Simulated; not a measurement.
# Bi2Co2Al6, BLYP +U: a self-consistent calculation at fixed positions

Program: an electronic-structure code (development build), plane waves with its own PAW datasets. The cell is a known structure type with other elements put in, at an estimated volume. It was generated, and needn't be a real material.

## Input

Lengths are in Å, energies in eV and positions fractional. Keys for the starting density, mixing and convergence are left out.

```yaml
crystal:
  lattice:
    - [2.985781, 5.171521, 0.0]
    - [-2.985781, 5.171521, 0.0]
    - [-2.985781, 1.723837, 4.949918]
  atoms:
    - { symbol: Bi, position: [0.0006, 0.9988, 0.0018] }
    - { symbol: Bi, position: [0.5006, 0.9988, 0.5018] }
    - { symbol: Co, position: [0.2207, 0.5586, 0.6621] }
    - { symbol: Co, position: [0.7207, 0.5586, 0.1621] }
    - { symbol: Al, position: [0.4017, 0.6623, 0.8638] }
    - { symbol: Al, position: [0.936, 0.5379, 0.8638] }
    - { symbol: Al, position: [0.5261, 0.0722, 0.8638] }
    - { symbol: Al, position: [0.436, 0.6623, 0.3638] }
    - { symbol: Al, position: [0.0261, 0.5379, 0.3638] }
    - { symbol: Al, position: [0.9017, 0.0722, 0.3638] }
kpoints:
  mp_grid: { grid: [4, 4, 4], shift: [0.0, 0.0, 0.0] }
magnetization:
  spin_polarized: false
scf:
  occupations: { method: gaussian, width: 0.249 }
  lower_state_search: "off"
hamiltonian:
  pseudopotentials: { kind: paw }
  xc: blyp
  hubbard:
    projectors: all-electron-ortho-atomic
    sites: [{ species: Co, l: d, u_eff: 2.14 }]
basis:
  ecutwfc: 420
```

## Result

- Free energy: -38350.3894 eV per cell, -3835.0389 eV per atom (its zero depends on the PAW datasets)
- Energy extrapolated to zero smearing: -38350.3126 eV per cell
- Valence electrons: 82
- k-points at the start of the run: 13
- Spin: not polarised

Electrons near each atom are the smooth valence density's integral over a sphere (radii in Å: Bi 1.40, Co 1.39, Al 1.40). The spheres may overlap, only waves up to 11 Å⁻¹ are summed, and the values aren't ionic charges.

| Atom | Electrons |
|---|---|
| Bi 1 | 13.40 |
| Bi 2 | 13.40 |
| Co 3 | 17.89 |
| Co 4 | 17.89 |
| Al 5 | 2.81 |
| Al 6 | 2.81 |
| Al 7 | 2.81 |
| Al 8 | 2.81 |
| Al 9 | 2.81 |
| Al 10 | 2.81 |

Eigenvalues of the Hubbard occupation matrices (for one spin):

- Co 3 3d: 0.82 0.82 0.85 0.85 0.88
- Co 4 3d: 0.82 0.82 0.85 0.85 0.88

Long-wave Fourier components of the smooth valence density, as its integral over the cell times exp(-iG·r), in electrons:

| h k l | d, Å | Re | Im |
|---|---|---|---|
| 1 0 -1 | 4.244 | -7.95 | 12.5 |
| 1 1 1 | 4.244 | -7.95 | -12.5 |
| 0 1 0 | 4.244 | -7.95 | 12.5 |
| 0 1 2 | 3.016 | 34.5 | 16.3 |
| 1 0 1 | 3.016 | 34.5 | 16.3 |
| 1 1 -1 | 3.016 | 34.5 | -16.3 |
| 1 -1 -1 | 2.986 | 40.2 | 0.00 |
| 2 1 0 | 2.986 | 40.2 | 0.00 |
| 1 2 1 | 2.986 | 40.2 | 0.00 |
| 1 -1 -2 | 2.557 | 0.47 | 0.36 |
| 2 1 -1 | 2.557 | -0.47 | -0.36 |
| 1 2 2 | 2.557 | -0.47 | 0.36 |
| 1 -1 0 | 2.557 | -0.47 | 0.36 |
| 2 1 1 | 2.557 | 0.47 | -0.36 |

This state isn't known to be the ground state.
